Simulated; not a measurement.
# YSb2Al2, r2SCAN: a self-consistent calculation at fixed positions

Program: an electronic-structure code (development build), plane waves with its own PAW datasets. The cell is a known structure type with other elements put in, then strained and with its atoms displaced. It was generated, and needn't be a real material.

## Input

Lengths are in Å, energies in eV and positions fractional. Keys for the starting density, mixing and convergence are left out.

```yaml
crystal:
  lattice:
    - [4.549749, -0.005434, -0.009926]
    - [-2.279581, 3.934492, -0.014063]
    - [-0.015813, -0.034999, 7.233039]
  atoms:
    - { symbol: "Y", position: [0.026587, 0.00191, 0.006426] }
    - { symbol: Sb, position: [0.354252, 0.663359, 0.264328] }
    - { symbol: Sb, position: [0.665675, 0.342023, 0.744005] }
    - { symbol: Al, position: [0.329832, 0.658883, 0.622997] }
    - { symbol: Al, position: [0.672528, 0.346888, 0.356041] }
kpoints:
  mp_grid: { grid: [5, 5, 3], shift: [0.5, 0.5, 0.0] }
magnetization:
  spin_polarized: false
scf:
  occupations: { method: fermi_dirac }
  lower_state_search: "off"
hamiltonian:
  pseudopotentials: { kind: paw }
  xc: r2scan
basis:
  ecutwfc: 500
```

## Result

- Free energy: -17939.4288 eV per cell, -3587.8858 eV per atom (its zero depends on the PAW datasets)
- Energy extrapolated to zero smearing: -17939.3677 eV per cell
- Valence electrons: 47
- k-points at the start of the run: 38
- Spin: not polarised

Electrons near each atom are the smooth valence density's integral over a sphere (radii in Å: Y 1.40, Sb 1.40, Al 1.40). The spheres may overlap, only waves up to 11 Å⁻¹ are summed, and the values aren't ionic charges.

| Atom | Electrons |
|---|---|
| Y 1 | 8.78 |
| Sb 2 | 13.35 |
| Sb 3 | 13.26 |
| Al 4 | 2.03 |
| Al 5 | 2.05 |

Long-wave Fourier components of the smooth valence density, as its integral over the cell times exp(-iG·r), in electrons:

| h k l | d, Å | Re | Im |
|---|---|---|---|
| 0 0 1 | 7.233 | 4.60 | -0.55 |
| 1 -1 0 | 3.942 | -3.07 | -0.70 |
| 1 0 0 | 3.934 | -6.44 | -0.35 |
| 0 1 0 | 3.932 | -5.99 | 0.11 |
| 0 0 2 | 3.616 | -14.2 | 0.52 |
| 1 0 -1 | 3.468 | 22.5 | -1.35 |
| 0 1 -1 | 3.468 | -8.55 | -0.12 |
| 1 -1 1 | 3.463 | 23.9 | -2.58 |
| 1 -1 -1 | 3.460 | -10.1 | -0.44 |
| 1 0 1 | 3.443 | -8.28 | 0.25 |
| 0 1 1 | 3.440 | 22.9 | -1.09 |
| 0 1 -2 | 2.675 | 14.3 | 0.72 |
| 1 0 -2 | 2.674 | 12.0 | -0.49 |
| 1 -1 2 | 2.666 | 9.27 | -1.42 |

This state isn't known to be the ground state.
